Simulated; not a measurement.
# PLiS4Zn, r2SCAN: a self-consistent calculation at fixed positions

Program: an electronic-structure code (development build), plane waves with its own PAW datasets. The cell is strained, with displaced atoms. It was generated, and needn't be a real material.

## Input

Lengths are in Å, energies in eV and positions fractional. Keys for the starting density, mixing and convergence are left out.

```yaml
crystal:
  lattice:
    - [0.004747, 5.868041, 0.034034]
    - [5.772019, 0.004747, -0.065636]
    - [2.939366, 2.909958, -4.401378]
  atoms:
    - { symbol: P, position: [0.736708, 0.242263, 0.50639] }
    - { symbol: Li, position: [0.500804, 0.520499, 0.980889] }
    - { symbol: S, position: [0.435472, 0.952303, 0.729184] }
    - { symbol: S, position: [0.051689, 0.155088, 0.255278] }
    - { symbol: S, position: [0.851696, 0.364979, 0.72845] }
    - { symbol: S, position: [0.625184, 0.577458, 0.285374] }
    - { symbol: Zn, position: [0.001293, 0.981381, 0.017948] }
kpoints:
  mp_grid: { grid: [4, 4, 4], shift: [0.5, 0.5, 0.0] }
magnetization:
  spin_polarized: false
scf:
  occupations: { method: fermi_dirac }
  lower_state_search: "off"
hamiltonian:
  pseudopotentials: { kind: paw }
  xc: r2scan
basis:
  ecutwfc: 500
```

## Result

- Free energy: -7917.6104 eV per cell, -1131.0872 eV per atom (its zero depends on the PAW datasets)
- Energy extrapolated to zero smearing: -7917.6104 eV per cell
- Valence electrons: 44
- k-points at the start of the run: 32
- Spin: not polarised

Electrons near each atom are the smooth valence density's integral over a sphere (radii in Å: P 1.39, Li 1.40, S 1.32, Zn 1.40). The spheres may overlap, only waves up to 11 Å⁻¹ are summed, and the values aren't ionic charges.

| Atom | Electrons |
|---|---|
| P 1 | 5.98 |
| Li 2 | 2.87 |
| S 3 | 5.84 |
| S 4 | 5.59 |
| S 5 | 5.40 |
| S 6 | 5.49 |
| Zn 7 | 11.32 |

Long-wave Fourier components of the smooth valence density, as the integral over the cell of the density times exp(-iG·r), in electrons:

| h k l | d, Å | Re | Im |
|---|---|---|---|
| 1 0 0 | 4.904 | 7.22 | 6.71 |
| 0 1 1 | 4.872 | 8.81 | 5.73 |
| 1 0 1 | 4.850 | 8.46 | -8.02 |
| 0 1 0 | 4.771 | 7.74 | -5.21 |
| 0 0 1 | 4.385 | 6.86 | -0.69 |
| 1 1 1 | 4.118 | 7.97 | -2.83 |
| 1 -1 0 | 4.111 | 8.06 | -0.55 |
| 1 -1 -1 | 3.037 | 10.7 | 10.2 |
| 1 1 2 | 3.014 | 12.0 | 9.09 |
| 1 1 0 | 2.990 | 11.7 | -8.31 |
| 1 -1 1 | 2.962 | 12.8 | -10.9 |
| 2 0 1 | 2.934 | 3.23 | -1.53 |
| 0 2 1 | 2.885 | 2.93 | 2.10 |
| 0 1 2 | 2.632 | 5.29 | -1.20 |

This state isn't known to be the ground state.
